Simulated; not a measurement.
# N2F6H6Ga2, a composed functional: a self-consistent calculation at fixed positions

Program: an electronic-structure code (development build), plane waves with its own PAW datasets. The cell is a slab in vacuum. It was generated, and needn't be a real material.

## Input

Lengths are in Å, energies in eV and positions fractional. Keys for the starting density, mixing and convergence are left out.

```yaml
crystal:
  lattice:
    - [5.657191, 0.0, 0.0]
    - [0.046175, 5.563673, 0.0]
    - [0.0, 0.0, 14.291651]
  atoms:
    - { symbol: "N", position: [0.90529, 0.768173, 0.197606] }
    - { symbol: "N", position: [0.159788, 0.227132, 0.022649] }
    - { symbol: F, position: [0.328055, 0.720456, 0.063628] }
    - { symbol: F, position: [0.082768, 0.279913, 0.243117] }
    - { symbol: F, position: [0.503576, 0.504408, 0.22433] }
    - { symbol: F, position: [0.749694, 0.500396, 0.045424] }
    - { symbol: H, position: [0.911747, 0.712561, 0.275504] }
    - { symbol: H, position: [0.82855, 0.284589, 0.336137] }
    - { symbol: H, position: [0.143086, 0.280145, 0.094055] }
    - { symbol: H, position: [0.066031, 0.715628, 0.158703] }
    - { symbol: Ga, position: [0.632238, 0.743638, 0.132894] }
    - { symbol: Ga, position: [0.380882, 0.253573, 0.311231] }
    - { symbol: H, position: [0.963407, 0.941133, 0.210112] }
    - { symbol: H, position: [0.18357, 0.063947, 0.029123] }
    - { symbol: F, position: [0.471024, 0.000919, 0.215331] }
    - { symbol: F, position: [0.720449, 0.004036, 0.039757] }
kpoints:
  mp_grid: { grid: [3, 3, 1], shift: [0.0, 0.0, 0.0] }
magnetization:
  spin_polarized: false
scf:
  occupations: { method: fermi_dirac }
  lower_state_search: "off"
hamiltonian:
  pseudopotentials: { kind: paw }
  xc: { exchange: r2scan, correlation: pbesol }
basis:
  ecutwfc: 500
```

## Result

- Free energy: -13321.6141 eV per cell, -832.6009 eV per atom (its zero depends on the PAW datasets)
- Energy extrapolated to zero smearing: -13321.5660 eV per cell
- Valence electrons: 84
- k-points at the start of the run: 5
- Spin: not polarised

Electrons near each atom are the smooth valence density's integral over a sphere (radii in Å: N 1.02, F 0.96, H 0.66, Ga 1.40). The spheres may overlap, only waves up to 11 Å⁻¹ are summed, and the values aren't ionic charges.

| Atom | Electrons |
|---|---|
| N 1 | 5.42 |
| N 2 | 4.83 |
| F 3 | 6.69 |
| F 4 | 6.67 |
| F 5 | 6.76 |
| F 6 | 6.64 |
| H 7 | 0.74 |
| H 8 | 0.40 |
| H 9 | 0.87 |
| H 10 | 0.79 |
| Ga 11 | 12.70 |
| Ga 12 | 11.84 |
| H 13 | 0.93 |
| H 14 | 1.16 |
| F 15 | 6.74 |
| F 16 | 6.62 |

Long-wave Fourier components of the smooth valence density, as its integral over the cell times exp(-iG·r), in electrons:

| h k l | d, Å | Re | Im |
|---|---|---|---|
| 0 0 1 | 14.292 | 35.1 | -57.5 |
| 0 0 2 | 7.146 | -12.9 | -26.3 |
| 1 0 0 | 5.657 | -18.3 | 2.35 |
| 0 1 0 | 5.564 | -1.37 | 0.05 |
| 1 0 1 | 5.260 | -5.24 | 25.9 |
| 1 0 -1 | 5.260 | -2.11 | -4.73 |
| 0 1 1 | 5.185 | -1.36 | 15.8 |
| 0 1 -1 | 5.185 | 2.29 | 12.5 |
| 0 0 3 | 4.764 | 5.31 | 0.69 |
| 1 0 2 | 4.435 | 20.6 | 13.4 |
| 1 0 -2 | 4.435 | -5.69 | 3.89 |
| 0 1 2 | 4.390 | 24.9 | 8.19 |
| 0 1 -2 | 4.390 | -22.1 | 8.26 |
| 1 1 0 | 3.983 | -17.5 | -6.26 |

This state isn't known to be the ground state.
